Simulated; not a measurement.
# Ca4I2P2, r2SCAN: a self-consistent calculation at fixed positions

Program: an electronic-structure code (development build), plane waves with its own PAW datasets. The cell is a slab in vacuum. It was generated, and needn't be a real material.

## Input

Lengths are in Å, energies in eV and positions fractional. Keys for the starting density, mixing and convergence are left out.

```yaml
crystal:
  lattice:
    - [4.257349, 0.0, 0.0]
    - [-2.065309, 3.641142, 0.0]
    - [0.0, 0.0, 23.72279]
  atoms:
    - { symbol: Ca, position: [0.202799, 0.797225, 0.02777] }
    - { symbol: Ca, position: [0.836773, 0.109255, 0.334611] }
    - { symbol: Ca, position: [0.532363, 0.464108, 0.220416] }
    - { symbol: Ca, position: [0.176902, 0.787515, 0.528742] }
    - { symbol: I, position: [0.850379, 0.127236, 0.126428] }
    - { symbol: I, position: [0.52491, 0.46602, 0.432955] }
    - { symbol: P, position: [0.198849, 0.790133, 0.278082] }
    - { symbol: P, position: [0.868393, 0.131249, 0.584093] }
kpoints:
  mp_grid: { grid: [5, 5, 1], shift: [0.0, 0.5, 0.0] }
magnetization:
  spin_polarized: false
scf:
  occupations: { method: gaussian, width: 0.0834 }
  lower_state_search: "off"
hamiltonian:
  pseudopotentials: { kind: paw }
  xc: r2scan
basis:
  ecutwfc: 500
```

## Result

- Free energy: -23868.6562 eV per cell, -2983.5820 eV per atom (its zero depends on the PAW datasets)
- Energy extrapolated to zero smearing: -23868.6314 eV per cell
- Valence electrons: 84
- k-points at the start of the run: 13
- Spin: not polarised

Electrons near each atom are the smooth valence density's integral over a sphere (radii in Å: Ca 1.40, I 1.40, P 1.39). The spheres may overlap, only waves up to 11 Å⁻¹ are summed, and the values aren't ionic charges.

| Atom | Electrons |
|---|---|
| Ca 1 | 8.26 |
| Ca 2 | 8.46 |
| Ca 3 | 8.48 |
| Ca 4 | 8.46 |
| I 5 | 15.17 |
| I 6 | 15.17 |
| P 7 | 4.65 |
| P 8 | 4.16 |

Long-wave Fourier components of the smooth valence density, as the integral over the cell of the density times exp(-iG·r), in electrons:

| h k l | d, Å | Re | Im |
|---|---|---|---|
| 0 0 1 | 23.723 | -11.9 | -39.3 |
| 0 0 2 | 11.861 | 12.6 | -8.40 |
| 0 0 3 | 7.908 | -9.34 | -9.74 |
| 0 0 4 | 5.931 | -0.98 | -3.09 |
| 0 0 5 | 4.745 | 0.60 | -0.12 |
| 0 0 6 | 3.954 | -3.39 | 3.78 |
| 1 0 0 | 3.703 | -0.41 | 5.71 |
| 1 0 1 | 3.659 | 20.0 | 4.34 |
| 1 0 -1 | 3.659 | -0.12 | -2.35 |
| 1 -1 0 | 3.647 | 1.38 | 4.46 |
| 0 1 0 | 3.641 | 1.08 | -3.46 |
| 1 -1 1 | 3.605 | -2.67 | 1.06 |
| 1 -1 -1 | 3.605 | -16.2 | 12.7 |
| 0 1 1 | 3.599 | 2.69 | -0.08 |

This state isn't known to be the ground state.
